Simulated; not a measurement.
# W, r2SCAN: a self-consistent calculation at fixed positions

Program: an electronic-structure code (development build), plane waves with its own PAW datasets. The system is an isolated atom, molecule or cluster in a periodic box.

## Input

Lengths are in Å, energies in eV and positions fractional. Keys for the starting density, mixing and convergence are left out.

```yaml
crystal:
  lattice:
    - [9.394785, 0.0, 0.0]
    - [0.0, 9.966716, 0.0]
    - [0.0, 0.0, 11.708064]
  atoms:
    - { symbol: W, position: [0.123514, 0.430132, 0.964438] }
kpoints:
  mp_grid: { grid: [1, 1, 1], shift: [0.0, 0.0, 0.0] }
magnetization:
  spin_polarized: false
scf:
  occupations: { method: gaussian, width: 0.2611 }
  lower_state_search: "off"
hamiltonian:
  pseudopotentials: { kind: paw }
  xc: r2scan
basis:
  ecutwfc: 500
```

## Result

- Free energy: -10385.4820 eV per cell, -10385.4820 eV per atom (its zero depends on the PAW datasets)
- Energy extrapolated to zero smearing: -10385.1253 eV per cell
- Valence electrons: 14
- k-points at the start of the run: 1
- Spin: not polarised

Electrons near each atom are the smooth valence density's integral over a sphere (radii in Å: W 1.40). The spheres may overlap, only waves up to 11 Å⁻¹ are summed, and the values aren't ionic charges.

| Atom | Electrons |
|---|---|
| W 1 | 11.77 |

Long-wave Fourier components of the smooth valence density, as its integral over the cell times exp(-iG·r), in electrons:

| h k l | d, Å | Re | Im |
|---|---|---|---|
| 0 0 1 | 11.708 | 12.9 | 2.94 |
| 0 1 0 | 9.967 | -11.8 | -5.52 |
| 1 0 0 | 9.395 | 9.20 | -9.03 |
| 0 1 1 | 7.589 | -9.74 | -7.60 |
| 0 1 -1 | 7.589 | -12.1 | -2.64 |
| 1 0 1 | 7.327 | 10.4 | -6.43 |
| 1 0 -1 | 7.327 | 6.62 | -10.3 |
| 1 1 0 | 6.836 | -11.3 | 3.98 |
| 1 -1 0 | 6.836 | -4.19 | 11.3 |
| 1 1 1 | 5.904 | -11.4 | 1.30 |
| 1 1 -1 | 5.904 | -9.70 | 6.09 |
| 1 -1 1 | 5.904 | -6.27 | 9.59 |
| 1 -1 -1 | 5.904 | -1.51 | 11.4 |
| 0 0 2 | 5.854 | 10.3 | 4.94 |

A later search on this cell and these settings reached a state 370 meV per atom lower, so the state above isn't the ground state.
